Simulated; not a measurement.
# B4Pd4Ir4, a composed functional: a self-consistent calculation at fixed positions

Program: an electronic-structure code (development build), plane waves with its own PAW datasets. The cell is disordered. It was generated, and needn't be a real material.

## Input

Lengths are in Å, energies in eV and positions fractional. Keys for the starting density, mixing and convergence are left out.

```yaml
crystal:
  lattice:
    - [5.172065, 0.305553, 1.143041]
    - [1.336494, 4.863226, 0.383753]
    - [-0.39849, 0.495807, 6.181021]
  atoms:
    - { symbol: B, position: [0.45454, 0.70205, 0.608843] }
    - { symbol: B, position: [0.293166, 0.055613, 0.419779] }
    - { symbol: B, position: [0.664621, 0.690436, 0.313955] }
    - { symbol: B, position: [0.078309, 0.896941, 0.299449] }
    - { symbol: Pd, position: [0.561035, 0.09068, 0.103328] }
    - { symbol: Pd, position: [0.360834, 0.47073, 0.36808] }
    - { symbol: Pd, position: [0.027705, 0.4118, 0.138555] }
    - { symbol: Pd, position: [0.310407, 0.306454, 0.772235] }
    - { symbol: Ir, position: [0.539065, 0.63366, 0.982298] }
    - { symbol: Ir, position: [0.056468, 0.959686, 0.939767] }
    - { symbol: Ir, position: [0.69425, 0.999057, 0.522632] }
    - { symbol: Ir, position: [0.84602, 0.37282, 0.661558] }
kpoints:
  mp_grid: { grid: [4, 4, 3], shift: [0.0, 0.0, 0.0] }
magnetization:
  spin_polarized: false
scf:
  occupations: { method: cold, width: 0.284 }
  lower_state_search: "off"
hamiltonian:
  pseudopotentials: { kind: paw }
  xc: { exchange: { rpw86: 0.81, b88: 0.19 }, correlation: pbe }
basis:
  ecutwfc: 420
```

## Result

- Free energy: -76696.5942 eV per cell, -6391.3829 eV per atom (its zero depends on the PAW datasets)
- Energy extrapolated to zero smearing: -76696.6013 eV per cell
- Valence electrons: 152
- k-points at the start of the run: 26
- Spin: not polarised

Electrons near each atom are the smooth valence density's integral over a sphere (radii in Å: B 1.15, Pd 1.40, Ir 1.40). The spheres may overlap, only waves up to 11 Å⁻¹ are summed, and the values aren't ionic charges.

| Atom | Electrons |
|---|---|
| B 1 | 2.91 |
| B 2 | 2.87 |
| B 3 | 2.94 |
| B 4 | 2.79 |
| Pd 5 | 17.72 |
| Pd 6 | 17.89 |
| Pd 7 | 17.49 |
| Pd 8 | 17.68 |
| Ir 9 | 16.06 |
| Ir 10 | 16.01 |
| Ir 11 | 16.22 |
| Ir 12 | 16.03 |

Long-wave Fourier components of the smooth valence density, as its integral over the cell times exp(-iG·r), in electrons:

| h k l | d, Å | Re | Im |
|---|---|---|---|
| 0 0 1 | 6.112 | 14.8 | -0.41 |
| 1 0 0 | 4.974 | -13.6 | -1.70 |
| 0 1 0 | 4.757 | -9.52 | -24.2 |
| 1 1 0 | 4.152 | -7.68 | 10.7 |
| 1 0 1 | 4.106 | 2.25 | -2.84 |
| 0 1 1 | 3.929 | 11.6 | 7.05 |
| 1 1 1 | 3.760 | 11.0 | -8.51 |
| 1 0 -1 | 3.650 | 7.11 | -12.9 |
| 0 1 -1 | 3.600 | -2.92 | 0.54 |
| 1 1 -1 | 3.181 | -11.4 | -18.7 |
| 0 0 2 | 3.056 | 10.1 | -9.09 |
| 1 -1 0 | 2.998 | 5.68 | 19.2 |
| 1 0 2 | 2.755 | 15.5 | 7.85 |
| 1 -1 1 | 2.708 | 12.4 | 2.52 |

This state isn't known to be the ground state.
